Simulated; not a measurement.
# Cs2Cu4Br6, PBE: a self-consistent calculation at fixed positions

Program: an electronic-structure code (development build), plane waves with its own PAW datasets. The cell matches entry 7246303 of the Crystallography Open Database, at 1.025 times its volume per atom.

## Input

Lengths are in Å, energies in eV and positions fractional. Keys for the starting density, mixing and convergence are left out.

```yaml
crystal:
  lattice:
    - [4.977096, 6.225782, 0.0]
    - [4.977096, -6.225782, 0.0]
    - [0.0, 0.0, -5.862061]
  atoms:
    - { symbol: Cs, position: [0.678, 0.322, 0.75] }
    - { symbol: Cs, position: [0.322, 0.678, 0.25] }
    - { symbol: Cu, position: [0.844, 0.844, 0.0] }
    - { symbol: Cu, position: [0.156, 0.156, 0.5] }
    - { symbol: Cu, position: [0.156, 0.156, 0.0] }
    - { symbol: Cu, position: [0.844, 0.844, 0.5] }
    - { symbol: Br, position: [0.1181, 0.8819, 0.75] }
    - { symbol: Br, position: [0.8819, 0.1181, 0.25] }
    - { symbol: Br, position: [0.596, 0.8332, 0.75] }
    - { symbol: Br, position: [0.404, 0.1668, 0.25] }
    - { symbol: Br, position: [0.8332, 0.596, 0.25] }
    - { symbol: Br, position: [0.1668, 0.404, 0.75] }
kpoints:
  mp_grid: { grid: [3, 3, 3], shift: [0.0, 0.0, 0.0] }
magnetization:
  spin_polarized: false
scf:
  occupations: { method: fermi_dirac }
  lower_state_search: "off"
hamiltonian:
  pseudopotentials: { kind: paw }
  xc: pbe
basis:
  ecutwfc: 420
```

## Result

- Free energy: -54550.8271 eV per cell, -4545.9023 eV per atom (its zero depends on the PAW datasets)
- Energy extrapolated to zero smearing: -54550.8269 eV per cell
- Valence electrons: 136
- k-points at the start of the run: 8
- Spin: not polarised

Electrons near each atom are the smooth valence density's integral over a sphere (radii in Å: Cs 1.40, Cu 1.40, Br 1.40). The spheres may overlap, only waves up to 11 Å⁻¹ are summed, and the values aren't ionic charges.

| Atom | Electrons |
|---|---|
| Cs 1 | 6.68 |
| Cs 2 | 6.68 |
| Cu 3 | 18.42 |
| Cu 4 | 18.42 |
| Cu 5 | 18.42 |
| Cu 6 | 18.42 |
| Br 7 | 6.16 |
| Br 8 | 6.16 |
| Br 9 | 6.15 |
| Br 10 | 6.15 |
| Br 11 | 6.15 |
| Br 12 | 6.15 |

Long-wave Fourier components of the smooth valence density, as its integral over the cell times exp(-iG·r), in electrons:

| h k l | d, Å | Re | Im |
|---|---|---|---|
| 0 1 0 | 7.775 | 39.0 | 0.00 |
| 1 0 0 | 7.775 | 39.0 | 0.00 |
| 1 -1 0 | 6.226 | 65.3 | 0.00 |
| 1 1 0 | 4.977 | -22.9 | 0.00 |
| 0 1 1 | 4.681 | 0.26 | 0.00 |
| 0 1 -1 | 4.681 | -0.26 | 0.00 |
| 1 0 1 | 4.681 | -0.26 | 0.00 |
| 1 0 -1 | 4.681 | 0.26 | 0.00 |
| 1 -1 1 | 4.268 | -1.37 | 0.00 |
| 1 -1 -1 | 4.268 | 1.37 | 0.00 |
| 0 2 0 | 3.888 | -30.4 | 0.00 |
| 2 0 0 | 3.888 | -30.4 | 0.00 |
| 2 -1 0 | 3.831 | 41.4 | 0.00 |
| 1 -2 0 | 3.831 | 41.4 | 0.00 |

This state isn't known to be the ground state.
